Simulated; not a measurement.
# Se6La, PBE: a self-consistent calculation at fixed positions

Program: an electronic-structure code (development build), plane waves with its own PAW datasets. The system is an isolated atom, molecule or cluster in a periodic box.

## Input

Lengths are in Å, energies in eV and positions fractional. Keys for the starting density, mixing and convergence are left out.

```yaml
crystal:
  lattice:
    - [14.261429, 0.0, 0.0]
    - [0.0, 13.384871, 0.0]
    - [0.0, 0.0, 14.482293]
  atoms:
    - { symbol: Se, position: [0.676927221, 0.611626239, 0.533350336] }
    - { symbol: Se, position: [0.540359169, 0.413507427, 0.6818543] }
    - { symbol: Se, position: [0.457473615, 0.65576961, 0.652328127] }
    - { symbol: Se, position: [0.388857845, 0.34423039, 0.446668868] }
    - { symbol: La, position: [0.496562952, 0.514455111, 0.513931074] }
    - { symbol: Se, position: [0.523522651, 0.566442044, 0.3181457] }
    - { symbol: Se, position: [0.323072779, 0.597982194, 0.462049459] }
kpoints:
  mp_grid: { grid: [1, 1, 1], shift: [0.0, 0.0, 0.0] }
magnetization:
  spin_polarized: false
scf:
  occupations: { method: fermi_dirac }
  lower_state_search: "off"
hamiltonian:
  pseudopotentials: { kind: paw }
  xc: pbe
basis:
  ecutwfc: 420
```

## Result

- Free energy: -39059.2895 eV per cell, -5579.8985 eV per atom (its zero depends on the PAW datasets)
- Energy extrapolated to zero smearing: -39058.9416 eV per cell
- Valence electrons: 107
- k-points at the start of the run: 1
- Spin: not polarised

Electrons near each atom are the smooth valence density's integral over a sphere (radii in Å: Se 1.40, La 1.40). The spheres may overlap, only waves up to 11 Å⁻¹ are summed, and the values aren't ionic charges.

| Atom | Electrons |
|---|---|
| Se 1 | 14.61 |
| Se 2 | 14.63 |
| Se 3 | 14.61 |
| Se 4 | 14.61 |
| La 5 | 8.31 |
| Se 6 | 14.59 |
| Se 7 | 14.61 |

Long-wave Fourier components of the smooth valence density, as its integral over the cell times exp(-iG·r), in electrons:

| h k l | d, Å | Re | Im |
|---|---|---|---|
| 0 0 1 | 14.482 | -77.8 | 8.13 |
| 1 0 0 | 14.261 | -82.0 | -8.21 |
| 0 1 0 | 13.385 | -80.0 | 18.3 |
| 1 0 1 | 10.162 | 47.6 | 0.64 |
| 1 0 -1 | 10.162 | 62.6 | 17.8 |
| 0 1 1 | 9.830 | 55.8 | -17.5 |
| 0 1 -1 | 9.830 | 59.2 | -10.0 |
| 1 1 0 | 9.760 | 57.0 | -6.85 |
| 1 -1 0 | 9.760 | 66.5 | 13.5 |
| 1 1 1 | 8.093 | -28.2 | 9.39 |
| 1 1 -1 | 8.093 | -41.2 | -7.26 |
| 1 -1 1 | 8.093 | -42.1 | -11.3 |
| 1 -1 -1 | 8.093 | -52.3 | -10.9 |
| 0 0 2 | 7.241 | 22.6 | -5.51 |

This state isn't known to be the ground state.
